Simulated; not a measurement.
# Ga2KCo, LDA: a self-consistent calculation at fixed positions

Program: an electronic-structure code (development build), plane waves with its own PAW datasets. The cell is a known structure type with other elements put in, then strained and with its atoms displaced. It was generated, and needn't be a real material.

## Input

Lengths are in Å, energies in eV and positions fractional. Keys for the starting density, mixing and convergence are left out.

```yaml
crystal:
  lattice:
    - [0.002384, 3.372457, 3.409329]
    - [3.36885, -0.012093, 3.423807]
    - [3.322281, 3.340366, 0.034475]
  atoms:
    - { symbol: Ga, position: [0.239689, 0.268754, 0.239964] }
    - { symbol: Ga, position: [0.743322, 0.760264, 0.732003] }
    - { symbol: K, position: [0.446934, 0.538596, 0.432016] }
    - { symbol: Co, position: [0.985513, 0.021242, 0.982185] }
kpoints:
  mp_grid: { grid: [5, 5, 5], shift: [0.0, 0.0, 0.0] }
magnetization:
  spin_polarized: false
scf:
  occupations: { method: fermi_dirac }
  lower_state_search: "off"
hamiltonian:
  pseudopotentials: { kind: paw }
  xc: lda
basis:
  ecutwfc: 420
```

## Result

- Free energy: -13970.3034 eV per cell, -3492.5758 eV per atom (its zero depends on the PAW datasets)
- Energy extrapolated to zero smearing: -13970.2275 eV per cell
- Valence electrons: 52
- k-points at the start of the run: 63
- Spin: not polarised

Electrons near each atom are the smooth valence density's integral over a sphere (radii in Å: Ga 1.40, K 1.40, Co 1.39). The spheres may overlap, only waves up to 11 Å⁻¹ are summed, and the values aren't ionic charges.

| Atom | Electrons |
|---|---|
| Ga 1 | 11.82 |
| Ga 2 | 11.82 |
| K 3 | 8.14 |
| Co 4 | 16.22 |

Long-wave Fourier components of the smooth valence density, as its integral over the cell times exp(-iG·r), in electrons:

| h k l | d, Å | Re | Im |
|---|---|---|---|
| 0 1 0 | 3.918 | 7.48 | -0.35 |
| 1 1 1 | 3.899 | 9.57 | -2.02 |
| 1 0 0 | 3.896 | 8.48 | -0.72 |
| 0 0 1 | 3.846 | 7.91 | -1.00 |
| 1 1 0 | 3.399 | -0.38 | 0.67 |
| 1 0 1 | 3.362 | -1.97 | 3.79 |
| 0 1 1 | 3.344 | -0.45 | 0.78 |
| 1 2 1 | 2.401 | 30.5 | -0.30 |
| 2 1 1 | 2.398 | 29.1 | 6.30 |
| 1 -1 0 | 2.387 | 29.5 | 6.80 |
| 0 1 -1 | 2.383 | 29.1 | -7.85 |
| 1 0 -1 | 2.367 | 30.3 | -1.13 |
| 1 1 2 | 2.355 | 28.3 | 7.17 |
| 2 2 1 | 2.054 | 6.42 | -1.52 |

This state isn't known to be the ground state.
